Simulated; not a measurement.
# Ba2Cd2As2F2, r2SCAN: a self-consistent calculation at fixed positions

Program: an electronic-structure code (development build), plane waves with its own PAW datasets. The cell is disordered. It was generated, and needn't be a real material.

## Input

Lengths are in Å, energies in eV and positions fractional. Keys for the starting density, mixing and convergence are left out.

```yaml
crystal:
  lattice:
    - [5.012846, 1.400392, 0.694506]
    - [-0.334456, 6.149299, -0.131494]
    - [1.22328, 0.48914, 6.464372]
  atoms:
    - { symbol: Ba, position: [0.781812, 0.339071, 0.698671] }
    - { symbol: Ba, position: [0.395069, 0.904433, 0.669464] }
    - { symbol: Cd, position: [0.594156, 0.217549, 0.214773] }
    - { symbol: Cd, position: [0.117927, 0.518281, 0.988155] }
    - { symbol: As, position: [0.018613, 0.707393, 0.382479] }
    - { symbol: As, position: [0.115562, 0.088808, 0.243283] }
    - { symbol: F, position: [0.326158, 0.35573, 0.578616] }
    - { symbol: F, position: [0.433352, 0.563645, 0.393236] }
kpoints:
  mp_grid: { grid: [4, 3, 3], shift: [0.0, 0.5, 0.0] }
magnetization:
  spin_polarized: false
scf:
  occupations: { method: fermi_dirac }
  lower_state_search: "off"
hamiltonian:
  pseudopotentials: { kind: paw }
  xc: r2scan
basis:
  ecutwfc: 500
```

## Result

- Free energy: -39814.8881 eV per cell, -4976.8610 eV per atom (its zero depends on the PAW datasets)
- Energy extrapolated to zero smearing: -39814.8394 eV per cell
- Valence electrons: 104
- k-points at the start of the run: 19
- Spin: not polarised

Electrons near each atom are the smooth valence density's integral over a sphere (radii in Å: Ba 1.40, Cd 1.40, As 1.40, F 0.96). The spheres may overlap, only waves up to 11 Å⁻¹ are summed, and the values aren't ionic charges.

| Atom | Electrons |
|---|---|
| Ba 1 | 7.40 |
| Ba 2 | 7.37 |
| Cd 3 | 18.71 |
| Cd 4 | 18.76 |
| As 5 | 13.95 |
| As 6 | 14.01 |
| F 7 | 6.76 |
| F 8 | 6.74 |

Long-wave Fourier components of the smooth valence density, as its integral over the cell times exp(-iG·r), in electrons:

| h k l | d, Å | Re | Im |
|---|---|---|---|
| 0 0 1 | 6.234 | -4.52 | -26.4 |
| 0 1 0 | 6.018 | -14.4 | -14.2 |
| 1 0 0 | 4.854 | 8.09 | -17.9 |
| 1 0 1 | 4.627 | 8.89 | -5.54 |
| 0 1 -1 | 4.392 | 2.63 | 1.55 |
| 0 1 1 | 4.270 | -14.4 | -17.8 |
| 1 1 0 | 4.236 | 2.96 | 24.2 |
| 1 1 1 | 4.032 | 4.35 | -7.05 |
| 1 -1 0 | 3.442 | -13.9 | -10.0 |
| 1 -1 1 | 3.388 | -30.8 | 4.02 |
| 1 0 -1 | 3.340 | 7.97 | 1.55 |
| 1 1 -1 | 3.139 | -20.7 | 14.1 |
| 1 0 2 | 3.124 | 15.7 | 0.84 |
| 0 0 2 | 3.117 | -8.39 | 0.82 |

This state isn't known to be the ground state.
